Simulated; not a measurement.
# Ir4Mg12, a composed functional: a self-consistent calculation at fixed positions

Program: an electronic-structure code (development build), plane waves with its own PAW datasets. The cell is a known structure type with other elements put in, at an estimated volume. It was generated, and needn't be a real material.

## Input

Lengths are in Å, energies in eV and positions fractional. Keys for the starting density, mixing and convergence are left out.

```yaml
crystal:
  lattice:
    - [-3.939187, 3.939187, 3.939187]
    - [3.939187, -3.939187, 3.939187]
    - [3.939187, 3.939187, -3.939187]
  atoms:
    - { symbol: Ir, position: [0.5, 0.5, 0.5] }
    - { symbol: Ir, position: [0.0, 0.0, 0.5] }
    - { symbol: Ir, position: [0.5, 0.0, 0.0] }
    - { symbol: Ir, position: [0.0, 0.5, 0.0] }
    - { symbol: Mg, position: [0.4945, 0.1538, 0.3407] }
    - { symbol: Mg, position: [0.8131, 0.1538, 0.6593] }
    - { symbol: Mg, position: [0.5055, 0.8462, 0.6593] }
    - { symbol: Mg, position: [0.1869, 0.8462, 0.3407] }
    - { symbol: Mg, position: [0.3407, 0.4945, 0.1538] }
    - { symbol: Mg, position: [0.6593, 0.8131, 0.1538] }
    - { symbol: Mg, position: [0.6593, 0.5055, 0.8462] }
    - { symbol: Mg, position: [0.3407, 0.1869, 0.8462] }
    - { symbol: Mg, position: [0.1538, 0.3407, 0.4945] }
    - { symbol: Mg, position: [0.1538, 0.6593, 0.8131] }
    - { symbol: Mg, position: [0.8462, 0.6593, 0.5055] }
    - { symbol: Mg, position: [0.8462, 0.3407, 0.1869] }
kpoints:
  mp_grid: { grid: [3, 3, 3], shift: [0.5, 0.5, 0.5] }
magnetization:
  spin_polarized: false
scf:
  occupations: { method: fermi_dirac }
  lower_state_search: "off"
hamiltonian:
  pseudopotentials: { kind: paw }
  xc: { exchange: rpbe, correlation: lda }
basis:
  ecutwfc: 420
```

## Result

- Free energy: -71400.1876 eV per cell, -4462.5117 eV per atom (its zero depends on the PAW datasets)
- Energy extrapolated to zero smearing: -71400.1201 eV per cell
- Valence electrons: 188
- k-points at the start of the run: 4
- Spin: not polarised

Electrons near each atom are the smooth valence density's integral over a sphere (radii in Å: Ir 1.40, Mg 1.40). The spheres may overlap, only waves up to 11 Å⁻¹ are summed, and the values aren't ionic charges.

| Atom | Electrons |
|---|---|
| Ir 1 | 16.80 |
| Ir 2 | 16.80 |
| Ir 3 | 16.80 |
| Ir 4 | 16.80 |
| Mg 5 | 9.94 |
| Mg 6 | 9.94 |
| Mg 7 | 9.94 |
| Mg 8 | 9.94 |
| Mg 9 | 9.94 |
| Mg 10 | 9.94 |
| Mg 11 | 9.94 |
| Mg 12 | 9.94 |
| Mg 13 | 9.94 |
| Mg 14 | 9.94 |
| Mg 15 | 9.94 |
| Mg 16 | 9.94 |

Long-wave Fourier components of the smooth valence density, as its integral over the cell times exp(-iG·r), in electrons:

| h k l | d, Å | Re | Im |
|---|---|---|---|
| 1 0 0 | 5.571 | -9.77 | 0.00 |
| 0 0 1 | 5.571 | -9.77 | 0.00 |
| 0 1 0 | 5.571 | -9.77 | 0.00 |
| 0 1 -1 | 5.571 | -9.77 | 0.00 |
| 1 0 -1 | 5.571 | -9.77 | 0.00 |
| 1 -1 0 | 5.571 | -9.77 | 0.00 |
| 1 1 -1 | 3.939 | -43.1 | 0.00 |
| 1 -1 1 | 3.939 | -43.1 | 0.00 |
| 1 -1 -1 | 3.939 | -43.1 | 0.00 |
| 1 1 0 | 3.216 | -10.3 | 0.00 |
| 0 1 -2 | 3.216 | -10.3 | 0.00 |
| 0 2 -1 | 3.216 | -10.3 | 0.00 |
| 1 0 1 | 3.216 | -10.3 | 0.00 |
| 1 1 -2 | 3.216 | -10.3 | 0.00 |

This state isn't known to be the ground state.
